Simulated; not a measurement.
# As2Mn2Yb, r2SCAN: a self-consistent calculation at fixed positions

Program: an electronic-structure code (development build), plane waves with its own PAW datasets. The cell is strained, with displaced atoms. It was generated, and needn't be a real material.

## Input

Lengths are in Å, energies in eV and positions fractional. Keys for the starting density, mixing and convergence are left out.

```yaml
crystal:
  lattice:
    - [2.086273, 3.852013, -0.035946]
    - [-2.007036, 3.806265, -0.065647]
    - [0.048944, -0.096657, 6.912073]
  atoms:
    - { symbol: As, position: [0.332898, 0.308232, 0.268044] }
    - { symbol: As, position: [0.677718, 0.656257, 0.741905] }
    - { symbol: Mn, position: [0.334097, 0.341173, 0.635779] }
    - { symbol: Mn, position: [0.638341, 0.683301, 0.368651] }
    - { symbol: Yb, position: [0.976082, 0.004083, 0.975724] }
kpoints:
  mp_grid: { grid: [5, 5, 3], shift: [0.0, 0.0, 0.5] }
magnetization:
  spin_polarized: false
scf:
  occupations: { method: gaussian, width: 0.1307 }
  lower_state_search: standard
hamiltonian:
  pseudopotentials: { kind: paw }
  xc: r2scan
basis:
  ecutwfc: 500
```

## Result

- Free energy: -31342.4723 eV per cell, -6268.4945 eV per atom (its zero depends on the PAW datasets)
- Energy extrapolated to zero smearing: -31342.4395 eV per cell
- Valence electrons: 84
- k-points at the start of the run: 38
- Spin: not polarised

Electrons near each atom are the smooth valence density's integral over a sphere (radii in Å: As 1.40, Mn 1.40, Yb 1.40). The spheres may overlap, only waves up to 11 Å⁻¹ are summed, and the values aren't ionic charges.

| Atom | Electrons |
|---|---|
| As 1 | 14.20 |
| As 2 | 14.25 |
| Mn 3 | 14.29 |
| Mn 4 | 14.28 |
| Yb 5 | 21.97 |

Long-wave Fourier components of the smooth valence density, as its integral over the cell times exp(-iG·r), in electrons:

| h k l | d, Å | Re | Im |
|---|---|---|---|
| 0 0 1 | 6.910 | 0.89 | 3.67 |
| 1 1 0 | 3.827 | -5.22 | 1.18 |
| 1 0 0 | 3.642 | -5.89 | 1.94 |
| 0 1 0 | 3.577 | -3.04 | -0.77 |
| 0 0 2 | 3.455 | -7.21 | 6.79 |
| 1 1 -1 | 3.388 | 22.3 | -1.83 |
| 1 1 1 | 3.310 | 27.0 | 5.65 |
| 1 0 1 | 3.222 | 20.1 | 7.82 |
| 1 0 -1 | 3.222 | 31.6 | -0.56 |
| 0 1 -1 | 3.210 | 28.6 | 0.22 |
| 0 1 1 | 3.143 | 19.9 | -1.18 |
| 1 1 -2 | 2.600 | 11.5 | -1.52 |
| 1 1 2 | 2.530 | 38.2 | 5.91 |
| 0 1 -2 | 2.518 | 36.2 | -4.67 |

This state isn't known to be the ground state.
